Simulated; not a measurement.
# YbS, PBE: a self-consistent calculation at fixed positions

Program: an electronic-structure code (development build), plane waves with its own PAW datasets. The cell is a known structure type with other elements put in, then strained and with its atoms displaced. It was generated, and needn't be a real material.

## Input

Lengths are in Å, energies in eV and positions fractional. Keys for the starting density, mixing and convergence are left out.

```yaml
crystal:
  lattice:
    - [-0.05086, 2.636188, 2.679829]
    - [2.710016, -0.051473, 2.680443]
    - [2.603378, 2.530164, 0.055164]
  atoms:
    - { symbol: Yb, position: [0.997318, 0.007913, 0.957515] }
    - { symbol: S, position: [0.484196, 0.515942, 0.530163] }
kpoints:
  mp_grid: { grid: [6, 6, 6], shift: [0.5, 0.0, 0.5] }
magnetization:
  spin_polarized: false
scf:
  occupations: { method: fermi_dirac }
  lower_state_search: "off"
hamiltonian:
  pseudopotentials: { kind: paw }
  xc: pbe
basis:
  ecutwfc: 420
```

## Result

- Free energy: -14700.8084 eV per cell, -7350.4042 eV per atom (its zero depends on the PAW datasets)
- Energy extrapolated to zero smearing: -14700.7848 eV per cell
- Valence electrons: 30
- k-points at the start of the run: 108
- Spin: not polarised

Electrons near each atom are the smooth valence density's integral over a sphere (radii in Å: Yb 1.40, S 1.32). The spheres may overlap, only waves up to 11 Å⁻¹ are summed, and the values aren't ionic charges.

| Atom | Electrons |
|---|---|
| Yb 1 | 22.35 |
| S 2 | 5.66 |

Long-wave Fourier components of the smooth valence density, as its integral over the cell times exp(-iG·r), in electrons:

| h k l | d, Å | Re | Im |
|---|---|---|---|
| 1 0 0 | 3.117 | 14.0 | 0.00 |
| 0 1 0 | 3.116 | 14.0 | -0.55 |
| 1 1 1 | 3.037 | 13.5 | 4.40 |
| 0 0 1 | 2.953 | 13.2 | 4.83 |
| 0 1 1 | 2.678 | 17.0 | 2.67 |
| 1 1 0 | 2.652 | 17.3 | -0.50 |
| 1 0 1 | 2.605 | 16.4 | 4.01 |
| 1 -1 0 | 1.926 | 12.0 | 0.88 |
| 1 2 1 | 1.905 | 11.7 | 1.87 |
| 2 1 1 | 1.879 | 11.3 | 2.68 |
| 1 0 -1 | 1.864 | 11.1 | -2.55 |
| 0 1 -1 | 1.839 | 10.7 | -3.30 |
| 1 1 2 | 1.814 | 9.71 | 4.91 |
| 0 2 1 | 1.643 | 9.02 | 1.59 |

This state isn't known to be the ground state.
